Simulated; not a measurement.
# Co2Cl4, r2SCAN: a self-consistent calculation at fixed positions

Program: an electronic-structure code (development build), plane waves with its own PAW datasets. The cell is a known structure type with other elements put in, at an estimated volume. It was generated, and needn't be a real material.

## Input

Lengths are in Å, energies in eV and positions fractional. Keys for the starting density, mixing and convergence are left out.

```yaml
crystal:
  lattice:
    - [5.71112574, 0.0, 0.0]
    - [0.0, 5.71112574, 0.0]
    - [0.0, 0.0, 3.75421808]
  atoms:
    - { symbol: Co, position: [0.0, 0.0, 0.0], spin: 3.0 }
    - { symbol: Co, position: [0.5, 0.5, 0.5], spin: -3.0 }
    - { symbol: Cl, position: [0.304, 0.304, 0.0] }
    - { symbol: Cl, position: [0.696, 0.696, 0.0] }
    - { symbol: Cl, position: [0.804, 0.196, 0.5] }
    - { symbol: Cl, position: [0.196, 0.804, 0.5] }
kpoints:
  mp_grid: { grid: [3, 3, 5], shift: [0.5, 0.5, 0.5] }
magnetization:
  spin_polarized: true
scf:
  occupations: { method: gaussian, width: 0.0165 }
hamiltonian:
  pseudopotentials: { kind: paw }
  xc: r2scan
basis:
  ecutwfc: 500
```

## Result

- Free energy: -14603.0413 eV per cell, -2433.8402 eV per atom (its zero depends on the PAW datasets)
- Energy extrapolated to zero smearing: -14603.0413 eV per cell
- Valence electrons: 62
- k-points at the start of the run: 12
- Spin: collinear
- Total spin moment of the cell: about 0.0 μB

Electrons near each atom are the smooth valence density's integral over a sphere (radii in Å: Co 1.39, Cl 1.28). The spheres may overlap, only waves up to 11 Å⁻¹ are summed, and the values aren't ionic charges. The spin moments are the program's own, from other spheres that don't overlap.

| Atom | Electrons | Spin moment, μB |
|---|---|---|
| Co 1 | 16.04 | 2.59 |
| Co 2 | 16.04 | -2.59 |
| Cl 3 | 6.28 | -0.03 |
| Cl 4 | 6.28 | -0.03 |
| Cl 5 | 6.28 | 0.03 |
| Cl 6 | 6.28 | 0.03 |

Long-wave Fourier components of the smooth valence density, as its integral over the cell times exp(-iG·r), in electrons:

| h k l | d, Å | Re | Im |
|---|---|---|---|
| 1 1 0 | 4.038 | 29.9 | 0.00 |
| 1 -1 0 | 4.038 | 29.9 | 0.00 |
| 0 1 1 | 3.137 | 20.3 | 0.00 |
| 0 1 -1 | 3.137 | 20.3 | 0.00 |
| 1 0 1 | 3.137 | 20.3 | 0.00 |
| 1 0 -1 | 3.137 | 20.3 | 0.00 |
| 0 2 0 | 2.856 | 14.2 | 0.00 |
| 2 0 0 | 2.856 | 14.2 | 0.00 |
| 1 1 1 | 2.750 | -10.9 | 0.00 |
| 1 1 -1 | 2.750 | -10.9 | 0.00 |
| 1 -1 1 | 2.750 | 10.9 | 0.00 |
| 1 -1 -1 | 2.750 | 10.9 | 0.00 |
| 1 2 0 | 2.554 | 6.36 | 0.00 |
| 1 -2 0 | 2.554 | -6.36 | 0.00 |

This state isn't known to be the ground state.
